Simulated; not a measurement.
# Sr2GaTaO6, PBEsol: a self-consistent calculation at fixed positions

Program: an electronic-structure code (development build), plane waves with its own PAW datasets. The cell is strained, with displaced atoms. It was generated, and needn't be a real material.

## Input

Lengths are in Å, energies in eV and positions fractional. Keys for the starting density, mixing and convergence are left out.

```yaml
crystal:
  lattice:
    - [-0.04312, 5.686922, -0.012874]
    - [5.651808, -0.04312, -0.01675]
    - [2.816203, 2.831016, -3.993514]
  atoms:
    - { symbol: Sr, position: [0.778226, 0.246952, 0.488866] }
    - { symbol: Sr, position: [0.268901, 0.802532, 0.477146] }
    - { symbol: Ga, position: [0.032177, 0.997733, 0.99406] }
    - { symbol: Ta, position: [0.481177, 0.483205, 0.005997] }
    - { symbol: O, position: [0.261617, 0.267415, 0.478754] }
    - { symbol: O, position: [0.735785, 0.755253, 0.499701] }
    - { symbol: O, position: [0.270588, 0.309013, 0.940598] }
    - { symbol: O, position: [0.258908, 0.752793, 0.000644] }
    - { symbol: O, position: [0.699959, 0.703686, 0.038666] }
    - { symbol: O, position: [0.751344, 0.234229, 0.985954] }
kpoints:
  mp_grid: { grid: [4, 4, 5], shift: [0.0, 0.5, 0.0] }
magnetization:
  spin_polarized: false
scf:
  occupations: { method: fermi_dirac }
  lower_state_search: "off"
hamiltonian:
  pseudopotentials: { kind: paw }
  xc: pbesol
basis:
  ecutwfc: 420
```

## Result

- Free energy: -23910.4309 eV per cell, -2391.0431 eV per atom (its zero depends on the PAW datasets)
- Energy extrapolated to zero smearing: -23910.4309 eV per cell
- Valence electrons: 82
- k-points at the start of the run: 40
- Spin: not polarised

Electrons near each atom are the smooth valence density's integral over a sphere (radii in Å: Sr 1.40, Ga 1.40, Ta 1.40, O 0.95). The spheres may overlap, only waves up to 11 Å⁻¹ are summed, and the values aren't ionic charges.

| Atom | Electrons |
|---|---|
| Sr 1 | 8.01 |
| Sr 2 | 8.05 |
| Ga 3 | 12.52 |
| Ta 4 | 12.49 |
| O 5 | 5.76 |
| O 6 | 5.70 |
| O 7 | 5.82 |
| O 8 | 5.74 |
| O 9 | 5.72 |
| O 10 | 5.67 |

Long-wave Fourier components of the smooth valence density, as its integral over the cell times exp(-iG·r), in electrons:

| h k l | d, Å | Re | Im |
|---|---|---|---|
| 1 0 1 | 4.637 | 0.77 | -2.22 |
| 0 1 1 | 4.621 | 0.18 | 0.09 |
| 1 0 0 | 4.616 | -1.81 | -3.35 |
| 0 1 0 | 4.595 | 0.57 | -0.92 |
| 1 -1 0 | 4.039 | 16.5 | 0.79 |
| 0 0 1 | 3.979 | 16.2 | -0.89 |
| 1 1 1 | 3.978 | 17.0 | 1.81 |
| 2 0 1 | 2.843 | 14.1 | -4.81 |
| 1 -1 -1 | 2.836 | 14.2 | -1.25 |
| 1 -1 1 | 2.833 | 13.4 | -0.21 |
| 0 2 1 | 2.826 | 14.6 | -1.63 |
| 1 1 2 | 2.824 | 14.4 | -2.31 |
| 1 1 0 | 2.803 | 15.0 | -2.59 |
| 2 -1 1 | 2.434 | 6.47 | -3.03 |

This state isn't known to be the ground state.
